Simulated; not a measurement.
# Se2FeCl6Li, PBE: a self-consistent calculation at fixed positions

Program: an electronic-structure code (development build), plane waves with its own PAW datasets. The cell is a known structure type with other elements put in, at an estimated volume. It was generated, and needn't be a real material.

## Input

Lengths are in Å, energies in eV and positions fractional. Keys for the starting density, mixing and convergence are left out.

```yaml
crystal:
  lattice:
    - [0.0, 4.83591493, 4.83591493]
    - [4.83591493, 0.0, 4.83591493]
    - [4.83591493, 4.83591493, 0.0]
  atoms:
    - { symbol: Se, position: [0.75, 0.75, 0.75], spin: 0.0 }
    - { symbol: Se, position: [0.25, 0.25, 0.25], spin: 0.0 }
    - { symbol: Fe, position: [0.0, 0.0, 0.0], spin: 4.0 }
    - { symbol: Cl, position: [0.7696, 0.7696, 0.2304], spin: 0.0 }
    - { symbol: Cl, position: [0.2304, 0.2304, 0.7696], spin: 0.0 }
    - { symbol: Cl, position: [0.2304, 0.7696, 0.7696], spin: 0.0 }
    - { symbol: Cl, position: [0.7696, 0.2304, 0.2304], spin: 0.0 }
    - { symbol: Cl, position: [0.7696, 0.2304, 0.7696], spin: 0.0 }
    - { symbol: Cl, position: [0.2304, 0.7696, 0.2304], spin: 0.0 }
    - { symbol: Li, position: [0.5, 0.5, 0.5], spin: 0.0 }
kpoints:
  mp_grid: { grid: [3, 3, 3], shift: [0.0, 0.0, 0.0] }
magnetization:
  spin_polarized: true
scf:
  occupations: { method: fermi_dirac }
hamiltonian:
  pseudopotentials: { kind: paw }
  xc: pbe
basis:
  ecutwfc: 420
```

## Result

- Free energy: -22102.3739 eV per cell, -2210.2374 eV per atom (its zero depends on the PAW datasets)
- Energy extrapolated to zero smearing: -22102.2342 eV per cell
- Valence electrons: 93
- k-points at the start of the run: 4
- Spin: collinear
- Total spin moment of the cell: about -4.0 μB

Electrons near each atom are the smooth valence density's integral over a sphere (radii in Å: Se 1.40, Fe 1.40, Cl 1.28, Li 1.40). The spheres may overlap, only waves up to 11 Å⁻¹ are summed, and the values aren't ionic charges. The spin moments are the program's own, from other spheres that don't overlap.

| Atom | Electrons | Spin moment, μB |
|---|---|---|
| Se 1 | 14.34 | -1.85 |
| Se 2 | 14.34 | -1.85 |
| Fe 3 | 16.16 | 0.96 |
| Cl 4 | 6.20 | -0.10 |
| Cl 5 | 6.20 | -0.10 |
| Cl 6 | 6.20 | -0.10 |
| Cl 7 | 6.20 | -0.10 |
| Cl 8 | 6.20 | -0.10 |
| Cl 9 | 6.20 | -0.10 |
| Li 10 | 2.47 | 0.00 |

Long-wave Fourier components of the smooth valence density, as its integral over the cell times exp(-iG·r), in electrons:

| h k l | d, Å | Re | Im |
|---|---|---|---|
| 0 0 1 | 5.584 | 16.1 | 0.00 |
| 0 1 0 | 5.584 | 16.1 | 0.00 |
| 1 0 0 | 5.584 | 16.1 | 0.00 |
| 1 1 1 | 5.584 | 16.1 | 0.00 |
| 0 1 1 | 4.836 | 0.11 | 0.00 |
| 1 0 1 | 4.836 | 0.11 | 0.00 |
| 1 1 0 | 4.836 | 0.11 | 0.00 |
| 0 1 -1 | 3.420 | 29.3 | 0.00 |
| 1 0 -1 | 3.420 | 29.3 | 0.00 |
| 1 1 2 | 3.420 | 29.3 | 0.00 |
| 1 2 1 | 3.420 | 29.3 | 0.00 |
| 1 -1 0 | 3.420 | 29.3 | 0.00 |
| 2 1 1 | 3.420 | 29.3 | 0.00 |
| 0 1 2 | 2.916 | 8.61 | 0.00 |

This state isn't known to be the ground state.
